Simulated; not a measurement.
# Ga4Ag4, PBE: a self-consistent calculation at fixed positions

Program: an electronic-structure code (development build), plane waves with its own PAW datasets. The cell is strained, with displaced atoms. It was generated, and needn't be a real material.

## Input

Lengths are in Å, energies in eV and positions fractional. Keys for the starting density, mixing and convergence are left out.

```yaml
crystal:
  lattice:
    - [6.369526, 0.004999, -0.024275]
    - [0.004999, 6.27562, 0.113012]
    - [-0.012137, 0.056506, 3.154507]
  atoms:
    - { symbol: Ga, position: [0.247322, 0.249724, 0.454108] }
    - { symbol: Ga, position: [0.24778, 0.75192, 0.512327] }
    - { symbol: Ga, position: [0.764745, 0.281501, 0.520814] }
    - { symbol: Ga, position: [0.7526, 0.740776, 0.515034] }
    - { symbol: Ag, position: [0.005541, 0.014701, 0.020729] }
    - { symbol: Ag, position: [0.982997, 0.487332, 0.001889] }
    - { symbol: Ag, position: [0.480361, 0.984248, 0.999937] }
    - { symbol: Ag, position: [0.513055, 0.4849, 0.979185] }
kpoints:
  mp_grid: { grid: [3, 3, 6], shift: [0.0, 0.5, 0.5] }
magnetization:
  spin_polarized: false
scf:
  occupations: { method: fermi_dirac }
  lower_state_search: "off"
hamiltonian:
  pseudopotentials: { kind: paw }
  xc: pbe
basis:
  ecutwfc: 420
```

## Result

- Free energy: -45492.5874 eV per cell, -5686.5734 eV per atom (its zero depends on the PAW datasets)
- Energy extrapolated to zero smearing: -45492.5483 eV per cell
- Valence electrons: 128
- k-points at the start of the run: 27
- Spin: not polarised

Electrons near each atom are the smooth valence density's integral over a sphere (radii in Å: Ga 1.40, Ag 1.40). The spheres may overlap, only waves up to 11 Å⁻¹ are summed, and the values aren't ionic charges.

| Atom | Electrons |
|---|---|
| Ga 1 | 12.18 |
| Ga 2 | 12.12 |
| Ga 3 | 12.28 |
| Ga 4 | 12.11 |
| Ag 5 | 18.21 |
| Ag 6 | 18.35 |
| Ag 7 | 18.19 |
| Ag 8 | 18.26 |

Long-wave Fourier components of the smooth valence density, as its integral over the cell times exp(-iG·r), in electrons:

| h k l | d, Å | Re | Im |
|---|---|---|---|
| 1 0 0 | 6.369 | 1.72 | 0.48 |
| 0 1 0 | 6.273 | -2.83 | -2.66 |
| 1 1 0 | 4.473 | 0.09 | -11.8 |
| 1 -1 0 | 4.465 | -0.22 | -4.70 |
| 2 0 0 | 3.185 | 14.3 | 4.41 |
| 0 0 1 | 3.153 | 15.3 | 0.02 |
| 0 2 0 | 3.136 | 14.8 | 7.41 |
| 0 1 1 | 2.859 | -0.80 | -5.85 |
| 2 1 0 | 2.842 | 3.02 | -1.16 |
| 2 -1 0 | 2.838 | 1.23 | 3.51 |
| 1 0 -1 | 2.834 | 2.80 | 3.34 |
| 1 0 1 | 2.817 | -5.10 | -3.07 |
| 1 2 0 | 2.816 | -3.37 | -3.50 |
| 1 -2 0 | 2.812 | 1.34 | 5.77 |

This state isn't known to be the ground state.
